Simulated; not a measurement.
# Se4TiZr, BLYP: a self-consistent calculation at fixed positions

Program: an electronic-structure code (development build), plane waves with its own PAW datasets. The cell is strained, with displaced atoms. It was generated, and needn't be a real material.

## Input

Lengths are in Å, energies in eV and positions fractional. Keys for the starting density, mixing and convergence are left out.

```yaml
crystal:
  lattice:
    - [6.003123, 0.008086, 0.024175]
    - [0.004864, 3.607058, -0.001806]
    - [0.024572, -0.003051, 6.096744]
  atoms:
    - { symbol: Se, position: [0.256462, 0.960454, 0.353479] }
    - { symbol: Se, position: [0.735123, 0.019265, 0.693168] }
    - { symbol: Ti, position: [0.011585, 0.952923, 0.991317] }
    - { symbol: Se, position: [0.26299, 0.555489, 0.831801] }
    - { symbol: Se, position: [0.730711, 0.52313, 0.178057] }
    - { symbol: Zr, position: [0.018061, 0.478374, 0.47716] }
kpoints:
  mp_grid: { grid: [3, 5, 3], shift: [0.5, 0.5, 0.0] }
magnetization:
  spin_polarized: false
scf:
  occupations: { method: fermi_dirac }
  lower_state_search: "off"
hamiltonian:
  pseudopotentials: { kind: paw }
  xc: blyp
total_charge: 2
basis:
  ecutwfc: 420
```

## Result

- Free energy: -28649.0125 eV per cell, -4774.8354 eV per atom (its zero depends on the PAW datasets)
- Energy extrapolated to zero smearing: -28648.9421 eV per cell
- Valence electrons: 86
- k-points at the start of the run: 23
- Spin: not polarised

Electrons near each atom are the smooth valence density's integral over a sphere (radii in Å: Se 1.40, Ti 1.40, Zr 1.40). The spheres may overlap, only waves up to 11 Å⁻¹ are summed, and the values aren't ionic charges.

| Atom | Electrons |
|---|---|
| Se 1 | 15.14 |
| Se 2 | 14.79 |
| Ti 3 | 10.84 |
| Se 4 | 14.95 |
| Se 5 | 14.82 |
| Zr 6 | 10.17 |

Long-wave Fourier components of the smooth valence density, as its integral over the cell times exp(-iG·r), in electrons:

| h k l | d, Å | Re | Im |
|---|---|---|---|
| 0 0 1 | 6.097 | 0.26 | 0.76 |
| 1 0 0 | 6.003 | 15.0 | -1.96 |
| 1 0 1 | 4.295 | 0.86 | 2.01 |
| 1 0 -1 | 4.260 | 0.23 | 3.75 |
| 0 1 0 | 3.607 | 1.25 | 8.87 |
| 0 1 -1 | 3.106 | -8.53 | 0.63 |
| 0 1 1 | 3.103 | -5.86 | 8.21 |
| 1 1 0 | 3.095 | 8.12 | 0.84 |
| 1 -1 0 | 3.088 | -4.54 | -1.10 |
| 0 0 2 | 3.048 | -10.6 | 6.79 |
| 2 0 0 | 3.002 | -29.9 | -4.38 |
| 1 1 1 | 2.764 | -22.7 | 7.97 |
| 1 -1 1 | 2.760 | -20.8 | -4.15 |
| 1 1 -1 | 2.756 | 47.4 | 0.61 |

This state isn't known to be the ground state.
